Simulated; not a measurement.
# IrRb2F6, PBE: a self-consistent calculation at fixed positions

Program: an electronic-structure code (development build), plane waves with its own PAW datasets. The cell is a known structure type with other elements put in, at an estimated volume. It was generated, and needn't be a real material.

## Input

Lengths are in Å, energies in eV and positions fractional. Keys for the starting density, mixing and convergence are left out.

```yaml
crystal:
  lattice:
    - [0.0, 4.2985274, 4.2985274]
    - [4.2985274, 0.0, 4.2985274]
    - [4.2985274, 4.2985274, 0.0]
  atoms:
    - { symbol: Ir, position: [0.0, 0.0, 0.0], spin: 5.0 }
    - { symbol: Rb, position: [0.25, 0.25, 0.25] }
    - { symbol: Rb, position: [0.75, 0.75, 0.75] }
    - { symbol: F, position: [0.77433495, 0.22566505, 0.22566505] }
    - { symbol: F, position: [0.22566505, 0.77433495, 0.77433495] }
    - { symbol: F, position: [0.22566505, 0.77433495, 0.22566505] }
    - { symbol: F, position: [0.77433495, 0.22566505, 0.77433495] }
    - { symbol: F, position: [0.22566505, 0.22566505, 0.77433495] }
    - { symbol: F, position: [0.77433495, 0.77433495, 0.22566505] }
kpoints:
  mp_grid: { grid: [4, 4, 4], shift: [0.0, 0.0, 0.0] }
magnetization:
  spin_polarized: true
scf:
  occupations: { method: fermi_dirac, width: 0.0262 }
hamiltonian:
  pseudopotentials: { kind: paw }
  xc: pbe
basis:
  ecutwfc: 420
```

## Result

- Free energy: -23323.2077 eV per cell, -2591.4675 eV per atom (its zero depends on the PAW datasets)
- Energy extrapolated to zero smearing: -23323.1898 eV per cell
- Valence electrons: 77
- k-points at the start of the run: 8
- Spin: collinear
- Total spin moment of the cell: about 1.0 μB

Electrons near each atom are the smooth valence density's integral over a sphere (radii in Å: Ir 1.40, Rb 1.40, F 0.96). The spheres may overlap, only waves up to 11 Å⁻¹ are summed, and the values aren't ionic charges. The spin moments are the program's own, from other spheres that don't overlap.

| Atom | Electrons | Spin moment, μB |
|---|---|---|
| Ir 1 | 16.62 | 0.48 |
| Rb 2 | 7.45 | 0.00 |
| Rb 3 | 7.45 | 0.00 |
| F 4 | 6.71 | 0.04 |
| F 5 | 6.71 | 0.04 |
| F 6 | 6.71 | 0.04 |
| F 7 | 6.71 | 0.04 |
| F 8 | 6.71 | 0.04 |
| F 9 | 6.71 | 0.04 |

Long-wave Fourier components of the smooth valence density, as the integral over the cell of the density times exp(-iG·r), in electrons:

| h k l | d, Å | Re | Im |
|---|---|---|---|
| 0 0 1 | 4.963 | 19.3 | 0.00 |
| 0 1 0 | 4.963 | 19.3 | 0.00 |
| 1 0 0 | 4.963 | 19.3 | 0.00 |
| 1 1 1 | 4.963 | 19.3 | 0.00 |
| 0 1 1 | 4.298 | 13.9 | 0.00 |
| 1 0 1 | 4.298 | 13.9 | 0.00 |
| 1 1 0 | 4.298 | 13.9 | 0.00 |
| 0 1 -1 | 3.039 | 8.33 | 0.00 |
| 1 0 -1 | 3.039 | 8.33 | 0.00 |
| 1 1 2 | 3.039 | 8.33 | 0.00 |
| 1 2 1 | 3.039 | 8.33 | 0.00 |
| 1 -1 0 | 3.039 | 8.33 | 0.00 |
| 2 1 1 | 3.039 | 8.33 | 0.00 |
| 0 1 2 | 2.592 | 6.98 | 0.00 |

This state isn't known to be the ground state.
